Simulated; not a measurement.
# Tm4Cd8, PBE: a self-consistent calculation at fixed positions

Program: an electronic-structure code (development build), plane waves with its own PAW datasets. The cell is disordered. It was generated, and needn't be a real material.

## Input

Lengths are in Å, energies in eV and positions fractional. Keys for the starting density, mixing and convergence are left out.

```yaml
crystal:
  lattice:
    - [6.721622, 1.050376, 0.394063]
    - [1.35501, 8.275135, -0.583215]
    - [-0.318302, 0.71973, 5.36177]
  atoms:
    - { symbol: Tm, position: [0.510889, 0.337735, 0.211524] }
    - { symbol: Tm, position: [0.983225, 0.037323, 0.73716] }
    - { symbol: Tm, position: [0.068655, 0.406821, 0.893375] }
    - { symbol: Tm, position: [0.482557, 0.106714, 0.751572] }
    - { symbol: Cd, position: [0.032887, 0.556835, 0.382031] }
    - { symbol: Cd, position: [0.66165, 0.638985, 0.14362] }
    - { symbol: Cd, position: [0.775089, 0.760664, 0.704603] }
    - { symbol: Cd, position: [0.030195, 0.874261, 0.247473] }
    - { symbol: Cd, position: [0.399994, 0.832948, 0.47414] }
    - { symbol: Cd, position: [0.200827, 0.154061, 0.313393] }
    - { symbol: Cd, position: [0.667943, 0.390562, 0.701556] }
    - { symbol: Cd, position: [0.331131, 0.637498, 0.863609] }
kpoints:
  mp_grid: { grid: [3, 3, 4], shift: [0.5, 0.5, 0.5] }
magnetization:
  spin_polarized: false
scf:
  occupations: { method: fermi_dirac }
  lower_state_search: "off"
hamiltonian:
  pseudopotentials: { kind: paw }
  xc: pbe
basis:
  ecutwfc: 420
```

## Result

- Free energy: -117679.9259 eV per cell, -9806.6605 eV per atom (its zero depends on the PAW datasets)
- Energy extrapolated to zero smearing: -117679.1736 eV per cell
- Valence electrons: 252
- k-points at the start of the run: 18
- Spin: not polarised

Electrons near each atom are the smooth valence density's integral over a sphere (radii in Å: Tm 1.40, Cd 1.40). The spheres may overlap, only waves up to 11 Å⁻¹ are summed, and the values aren't ionic charges.

| Atom | Electrons |
|---|---|
| Tm 1 | 20.94 |
| Tm 2 | 20.93 |
| Tm 3 | 21.00 |
| Tm 4 | 20.97 |
| Cd 5 | 18.89 |
| Cd 6 | 18.91 |
| Cd 7 | 18.92 |
| Cd 8 | 18.82 |
| Cd 9 | 18.95 |
| Cd 10 | 18.92 |
| Cd 11 | 18.92 |
| Cd 12 | 18.88 |

Long-wave Fourier components of the smooth valence density, as its integral over the cell times exp(-iG·r), in electrons:

| h k l | d, Å | Re | Im |
|---|---|---|---|
| 0 1 0 | 7.991 | -13.3 | 7.61 |
| 1 0 0 | 6.486 | 0.09 | -9.21 |
| 1 1 0 | 6.018 | -3.61 | -6.43 |
| 0 0 1 | 5.412 | -5.48 | 17.6 |
| 0 1 1 | 4.586 | -19.5 | 0.78 |
| 1 -1 0 | 4.417 | 21.0 | -26.3 |
| 0 1 -1 | 4.382 | -33.1 | -20.9 |
| 1 0 1 | 4.163 | -24.1 | -2.69 |
| 1 0 -1 | 4.147 | 19.9 | 7.31 |
| 1 1 1 | 4.107 | 3.25 | 10.2 |
| 0 2 0 | 3.995 | -0.41 | -2.08 |
| 1 2 0 | 3.991 | 25.0 | -0.86 |
| 1 1 -1 | 3.945 | 8.72 | 8.57 |
| 1 -1 -1 | 3.464 | 45.3 | 38.9 |

This state isn't known to be the ground state.
